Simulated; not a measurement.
# Te2Cu3O6Br2, a composed functional: a self-consistent calculation at fixed positions

Program: an electronic-structure code (development build), plane waves with its own PAW datasets. The cell matches entry 1535050 of the Crystallography Open Database, at 0.997 times its volume per atom.

## Input

Lengths are in Å, energies in eV and positions fractional. Keys for the starting density, mixing and convergence are left out.

```yaml
crystal:
  lattice:
    - [-8.190207, 0.0, 0.0]
    - [-1.390894, -3.135339, 4.441084]
    - [-1.390894, 3.135339, 4.441084]
  atoms:
    - { symbol: Te, position: [0.76057, 0.66206, 0.66206] }
    - { symbol: Te, position: [0.23943, 0.33794, 0.33794] }
    - { symbol: Cu, position: [0.64117, 0.08294, 0.08294] }
    - { symbol: Cu, position: [0.35883, 0.91706, 0.91706] }
    - { symbol: O, position: [0.6325, 0.3858, 0.779] }
    - { symbol: O, position: [0.3675, 0.221, 0.6142] }
    - { symbol: O, position: [0.3675, 0.6142, 0.221] }
    - { symbol: O, position: [0.6325, 0.779, 0.3858] }
    - { symbol: Cu, position: [0.5, 0.5, 0.5] }
    - { symbol: O, position: [0.3717, 0.1405, 0.1405] }
    - { symbol: O, position: [0.6283, 0.8595, 0.8595] }
    - { symbol: Br, position: [0.86042, 0.21243, 0.21243] }
    - { symbol: Br, position: [0.13958, 0.78757, 0.78757] }
kpoints:
  mp_grid: { grid: [3, 4, 4], shift: [0.5, 0.0, 0.0] }
magnetization:
  spin_polarized: false
scf:
  occupations: { method: cold, width: 0.0923 }
  lower_state_search: "off"
hamiltonian:
  pseudopotentials: { kind: paw }
  xc: { exchange: slater, correlation: pbe }
basis:
  ecutwfc: 420
```

## Result

- Free energy: -41693.7249 eV per cell, -3207.2096 eV per atom (its zero depends on the PAW datasets)
- Energy extrapolated to zero smearing: -41693.7222 eV per cell
- Valence electrons: 139
- k-points at the start of the run: 17
- Spin: not polarised

Electrons near each atom are the smooth valence density's integral over a sphere (radii in Å: Te 1.40, Cu 1.40, O 0.95, Br 1.40). The spheres may overlap, only waves up to 11 Å⁻¹ are summed, and the values aren't ionic charges.

| Atom | Electrons |
|---|---|
| Te 1 | 14.75 |
| Te 2 | 14.75 |
| Cu 3 | 18.92 |
| Cu 4 | 18.92 |
| O 5 | 5.68 |
| O 6 | 5.68 |
| O 7 | 5.68 |
| O 8 | 5.68 |
| Cu 9 | 19.02 |
| O 10 | 5.67 |
| O 11 | 5.67 |
| Br 12 | 5.98 |
| Br 13 | 5.98 |

Long-wave Fourier components of the smooth valence density, as its integral over the cell times exp(-iG·r), in electrons:

| h k l | d, Å | Re | Im |
|---|---|---|---|
| 1 0 0 | 7.816 | -54.6 | 0.00 |
| 0 0 1 | 5.123 | 2.37 | 0.00 |
| 0 1 0 | 5.123 | 2.37 | 0.00 |
| 1 0 1 | 4.669 | -10.6 | 0.00 |
| 1 1 0 | 4.669 | -10.6 | 0.00 |
| 1 1 1 | 4.479 | 13.7 | 0.00 |
| 0 1 1 | 4.441 | 22.7 | 0.00 |
| 1 0 -1 | 3.981 | 6.86 | 0.00 |
| 1 -1 0 | 3.981 | 6.86 | 0.00 |
| 2 0 0 | 3.908 | -16.3 | 0.00 |
| 2 1 1 | 3.498 | -5.48 | 0.00 |
| 1 -1 -1 | 3.444 | -80.9 | 0.00 |
| 2 0 1 | 3.403 | -10.2 | 0.00 |
| 2 1 0 | 3.403 | -10.2 | 0.00 |

This state isn't known to be the ground state.
